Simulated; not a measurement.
# Sn5Cu6Yb2Ca, PBE: a self-consistent calculation at fixed positions

Program: an electronic-structure code (development build), plane waves with its own PAW datasets. The cell is a crystal's, with a point defect. It was generated, and needn't be a real material.

## Input

Lengths are in Å, energies in eV and positions fractional. Keys for the starting density, mixing and convergence are left out.

```yaml
crystal:
  lattice:
    - [-2.1337, 4.778854, 6.38613]
    - [4.119596, 0.015381, -0.062089]
    - [2.168353, 4.756054, -6.356858]
  atoms:
    - { symbol: Sn, position: [0.687524, 0.395496, 0.003848] }
    - { symbol: Sn, position: [0.000144, 0.323867, 0.358058] }
    - { symbol: Sn, position: [0.323456, 0.61589, 0.001721] }
    - { symbol: Sn, position: [0.009406, 0.642053, 0.647376] }
    - { symbol: Cu, position: [0.705777, 0.54494, 0.702834] }
    - { symbol: Cu, position: [0.307677, 0.477082, 0.26659] }
    - { symbol: Yb, position: [0.276626, 0.346552, 0.679659] }
    - { symbol: Ca, position: [0.742396, 0.714698, 0.335694] }
    - { symbol: Sn, position: [0.497393, 0.947236, 0.475098] }
    - { symbol: Cu, position: [0.399837, 0.133755, 0.195063] }
    - { symbol: Cu, position: [0.783999, 0.117752, 0.604033] }
    - { symbol: Cu, position: [0.582864, 0.845, 0.812129] }
    - { symbol: Cu, position: [0.163941, 0.918537, 0.381857] }
    - { symbol: Yb, position: [0.995939, 0.020388, 0.956573] }
kpoints:
  mp_grid: { grid: [3, 5, 3], shift: [0.5, 0.0, 0.5] }
magnetization:
  spin_polarized: false
scf:
  occupations: { method: fermi_dirac }
  lower_state_search: "off"
hamiltonian:
  pseudopotentials: { kind: paw }
  xc: pbe
basis:
  ecutwfc: 420
```

## Result

- Free energy: -99275.5410 eV per cell, -7091.1101 eV per atom (its zero depends on the PAW datasets)
- Energy extrapolated to zero smearing: -99275.3771 eV per cell
- Valence electrons: 242
- k-points at the start of the run: 23
- Spin: not polarised

Electrons near each atom are the smooth valence density's integral over a sphere (radii in Å: Sn 1.40, Cu 1.40, Yb 1.40, Ca 1.40). The spheres may overlap, only waves up to 11 Å⁻¹ are summed, and the values aren't ionic charges.

| Atom | Electrons |
|---|---|
| Sn 1 | 12.50 |
| Sn 2 | 12.62 |
| Sn 3 | 12.73 |
| Sn 4 | 12.65 |
| Cu 5 | 19.02 |
| Cu 6 | 19.36 |
| Yb 7 | 22.21 |
| Ca 8 | 8.70 |
| Sn 9 | 12.87 |
| Cu 10 | 19.46 |
| Cu 11 | 19.17 |
| Cu 12 | 18.96 |
| Cu 13 | 18.99 |
| Yb 14 | 22.06 |

Long-wave Fourier components of the smooth valence density, as its integral over the cell times exp(-iG·r), in electrons:

| h k l | d, Å | Re | Im |
|---|---|---|---|
| 1 0 0 | 7.643 | -8.33 | -12.1 |
| 0 0 1 | 7.597 | -17.3 | 14.1 |
| 1 0 -1 | 6.338 | 35.8 | -1.92 |
| 1 0 1 | 4.767 | -51.6 | 2.16 |
| 1 -1 -1 | 3.951 | 38.1 | -10.1 |
| 0 1 0 | 3.883 | 4.19 | -8.00 |
| 2 0 -1 | 3.872 | -5.41 | 14.6 |
| 1 0 -2 | 3.854 | 18.2 | 1.64 |
| 2 0 0 | 3.821 | -24.0 | 2.53 |
| 0 0 2 | 3.799 | -22.2 | -0.35 |
| 0 1 1 | 3.791 | -11.7 | -7.04 |
| 1 -1 0 | 3.770 | 22.2 | 12.4 |
| 1 -1 -2 | 3.289 | -9.87 | -4.96 |
| 2 -1 -1 | 3.283 | 11.2 | 9.04 |

This state isn't known to be the ground state.
